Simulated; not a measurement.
# EuAg4Sb2, PBE: a self-consistent calculation at fixed positions

Program: an electronic-structure code (development build), plane waves with its own PAW datasets. The cell is strained, with displaced atoms. It was generated, and needn't be a real material.

## Input

Lengths are in Å, energies in eV and positions fractional. Keys for the starting density, mixing and convergence are left out.

```yaml
crystal:
  lattice:
    - [2.374782, 4.104647, 0.002408]
    - [-2.395618, 4.116677, 0.03375]
    - [-0.047657, -2.704072, 8.248879]
  atoms:
    - { symbol: Eu, position: [0.988993, 0.092772, 0.033096] }
    - { symbol: Ag, position: [0.117712, 0.188535, 0.447383] }
    - { symbol: Ag, position: [0.866805, 0.856746, 0.568581] }
    - { symbol: Ag, position: [0.444872, 0.393602, 0.261576] }
    - { symbol: Ag, position: [0.55202, 0.61438, 0.695319] }
    - { symbol: Sb, position: [0.237883, 0.198932, 0.760054] }
    - { symbol: Sb, position: [0.781814, 0.750225, 0.215286] }
kpoints:
  mp_grid: { grid: [5, 5, 2], shift: [0.5, 0.0, 0.0] }
magnetization:
  spin_polarized: false
scf:
  occupations: { method: fermi_dirac }
  lower_state_search: "off"
hamiltonian:
  pseudopotentials: { kind: paw }
  xc: pbe
basis:
  ecutwfc: 420
```

## Result

- Free energy: -52091.8951 eV per cell, -7441.6993 eV per atom (its zero depends on the PAW datasets)
- Energy extrapolated to zero smearing: -52091.4347 eV per cell
- Valence electrons: 123
- k-points at the start of the run: 26
- Spin: not polarised

Electrons near each atom are the smooth valence density's integral over a sphere (radii in Å: Eu 1.40, Ag 1.40, Sb 1.40). The spheres may overlap, only waves up to 11 Å⁻¹ are summed, and the values aren't ionic charges.

| Atom | Electrons |
|---|---|
| Eu 1 | 14.78 |
| Ag 2 | 18.07 |
| Ag 3 | 18.04 |
| Ag 4 | 18.13 |
| Ag 5 | 18.18 |
| Sb 6 | 13.30 |
| Sb 7 | 13.26 |

Long-wave Fourier components of the smooth valence density, as its integral over the cell times exp(-iG·r), in electrons:

| h k l | d, Å | Re | Im |
|---|---|---|---|
| 0 0 1 | 8.260 | -21.5 | -2.21 |
| 0 0 2 | 4.130 | -14.8 | -17.8 |
| 0 1 0 | 4.089 | 5.38 | -7.68 |
| 1 0 0 | 4.057 | 7.78 | 1.39 |
| 1 1 -1 | 4.049 | -8.05 | -0.34 |
| 1 0 -1 | 3.915 | -5.51 | 3.04 |
| 1 1 0 | 3.912 | -2.63 | -7.33 |
| 0 1 -1 | 3.904 | 9.01 | -9.33 |
| 0 1 1 | 3.465 | -7.54 | -0.31 |
| 1 0 1 | 3.418 | 1.53 | -1.66 |
| 1 1 -2 | 3.411 | 0.25 | -1.17 |
| 1 0 -2 | 3.178 | 20.6 | 1.52 |
| 1 1 1 | 3.178 | 26.4 | -3.47 |
| 0 1 -2 | 3.151 | 7.00 | -4.86 |

This state isn't known to be the ground state.
